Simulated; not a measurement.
# As8Si4, r2SCAN with spin-orbit coupling: a self-consistent calculation at fixed positions

Program: an electronic-structure code (development build), plane waves with its own PAW datasets. The cell is a known structure type with other elements put in, then strained and with its atoms displaced. It was generated, and needn't be a real material.

## Input

Lengths are in Å, energies in eV and positions fractional. Keys for the starting density, mixing and convergence are left out.

```yaml
crystal:
  lattice:
    - [5.784174, -0.005448, -0.022659]
    - [-0.005448, 5.813009, 0.006193]
    - [-0.022659, 0.006193, 5.785718]
  atoms:
    - { symbol: As, position: [0.38443, 0.371245, 0.375191] }
    - { symbol: As, position: [0.090003, 0.599057, 0.922347] }
    - { symbol: As, position: [0.894439, 0.080961, 0.606955] }
    - { symbol: As, position: [0.572908, 0.863109, 0.082131] }
    - { symbol: As, position: [0.614994, 0.589925, 0.592697] }
    - { symbol: As, position: [0.890222, 0.39461, 0.147649] }
    - { symbol: As, position: [0.105187, 0.887989, 0.403489] }
    - { symbol: As, position: [0.404847, 0.113862, 0.897794] }
    - { symbol: Si, position: [0.982362, 0.006698, 0.997186] }
    - { symbol: Si, position: [0.54246, 0.024751, 0.491769] }
    - { symbol: Si, position: [0.490304, 0.528132, 0.976089] }
    - { symbol: Si, position: [0.974805, 0.497278, 0.51204] }
kpoints:
  mp_grid: { grid: [3, 3, 3], shift: [0.5, 0.5, 0.5] }
magnetization:
  noncollinear: true
  spin_orbit: true
scf:
  occupations: { method: fermi_dirac }
hamiltonian:
  pseudopotentials: { kind: paw_fr }
  xc: r2scan
basis:
  ecutwfc: 500
```

## Result

- Free energy: -41441.9220 eV per cell, -3453.4935 eV per atom (its zero depends on the PAW datasets)
- Energy extrapolated to zero smearing: -41441.8832 eV per cell
- Valence electrons: 136
- k-points at the start of the run: 14
- Spin: spinor wavefunctions, with every site's spin moment under 0.01 μB

Electrons near each atom are the smooth valence density's integral over a sphere (radii in Å: As 1.40, Si 1.40). The spheres may overlap, only waves up to 11 Å⁻¹ are summed, and the values aren't ionic charges.

| Atom | Electrons |
|---|---|
| As 1 | 14.51 |
| As 2 | 14.64 |
| As 3 | 14.97 |
| As 4 | 14.90 |
| As 5 | 14.65 |
| As 6 | 14.72 |
| As 7 | 14.66 |
| As 8 | 14.65 |
| Si 9 | 3.53 |
| Si 10 | 3.74 |
| Si 11 | 3.95 |
| Si 12 | 3.86 |

Long-wave Fourier components of the smooth valence density, as the integral over the cell of the density times exp(-iG·r), in electrons:

| h k l | d, Å | Re | Im |
|---|---|---|---|
| 0 1 0 | 5.813 | -1.23 | 0.47 |
| 0 0 1 | 5.786 | 0.04 | -3.81 |
| 1 0 0 | 5.784 | -0.32 | 1.02 |
| 1 0 -1 | 4.107 | -1.19 | -1.88 |
| 0 1 1 | 4.105 | -3.14 | 8.47 |
| 1 -1 0 | 4.104 | 0.84 | -3.83 |
| 0 1 -1 | 4.096 | 0.07 | -2.66 |
| 1 1 0 | 4.096 | -2.22 | -0.66 |
| 1 0 1 | 4.075 | -7.06 | -4.70 |
| 1 -1 -1 | 3.358 | -36.1 | 0.47 |
| 1 1 -1 | 3.350 | -33.4 | -1.65 |
| 1 1 1 | 3.337 | -40.0 | -0.62 |
| 1 -1 1 | 3.336 | -37.0 | 6.55 |
| 0 2 0 | 2.906 | 19.8 | 1.89 |

This state isn't known to be the ground state.
